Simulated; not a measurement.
# CoLaGe3, PBE: a self-consistent calculation at fixed positions

Program: an electronic-structure code (development build), plane waves with its own PAW datasets. The cell is a known structure type with other elements put in, then strained and with its atoms displaced. It was generated, and needn't be a real material.

## Input

Lengths are in Å, energies in eV and positions fractional. Keys for the starting density, mixing and convergence are left out.

```yaml
crystal:
  lattice:
    - [-0.022737, 4.285269, -0.008537]
    - [4.296449, -0.022737, -0.004171]
    - [2.141603, 2.14098, -4.954947]
  atoms:
    - { symbol: Co, position: [0.993514, 0.995407, 0.018061] }
    - { symbol: La, position: [0.312517, 0.322762, 0.343351] }
    - { symbol: Ge, position: [0.801208, 0.784532, 0.438716] }
    - { symbol: Ge, position: [0.598009, 0.096338, 0.816395] }
    - { symbol: Ge, position: [0.108793, 0.609696, 0.809151] }
kpoints:
  mp_grid: { grid: [5, 5, 4], shift: [0.5, 0.5, 0.0] }
magnetization:
  spin_polarized: false
scf:
  occupations: { method: fermi_dirac, width: 0.0281 }
  lower_state_search: "off"
hamiltonian:
  pseudopotentials: { kind: paw }
  xc: pbe
basis:
  ecutwfc: 420
```

## Result

- Free energy: -24263.8244 eV per cell, -4852.7649 eV per atom (its zero depends on the PAW datasets)
- Energy extrapolated to zero smearing: -24263.8203 eV per cell
- Valence electrons: 70
- k-points at the start of the run: 51
- Spin: not polarised

Electrons near each atom are the smooth valence density's integral over a sphere (radii in Å: Co 1.39, La 1.40, Ge 1.40). The spheres may overlap, only waves up to 11 Å⁻¹ are summed, and the values aren't ionic charges.

| Atom | Electrons |
|---|---|
| Co 1 | 17.26 |
| La 2 | 8.30 |
| Ge 3 | 13.33 |
| Ge 4 | 13.04 |
| Ge 5 | 13.04 |

Long-wave Fourier components of the smooth valence density, as the integral over the cell of the density times exp(-iG·r), in electrons:

| h k l | d, Å | Re | Im |
|---|---|---|---|
| 0 0 1 | 4.949 | 9.05 | 9.75 |
| 0 1 1 | 3.944 | 12.9 | -6.66 |
| 0 1 0 | 3.938 | 14.6 | 6.67 |
| 1 0 1 | 3.938 | 11.8 | -7.40 |
| 1 0 0 | 3.927 | 15.0 | 5.05 |
| 1 -1 0 | 3.050 | 7.03 | -0.56 |
| 1 1 1 | 3.018 | 6.98 | 0.84 |
| 1 0 2 | 2.619 | 10.5 | 5.82 |
| 0 1 2 | 2.619 | 9.89 | 5.08 |
| 0 1 -1 | 2.614 | 10.6 | -5.54 |
| 1 0 -1 | 2.609 | 7.74 | -4.10 |
| 1 -1 1 | 2.598 | -5.25 | -22.5 |
| 1 -1 -1 | 2.595 | -4.82 | 24.3 |
| 1 1 2 | 2.581 | -7.09 | -21.8 |

This state isn't known to be the ground state. Spin polarisation was switched off, and a magnetic state may lie much lower.
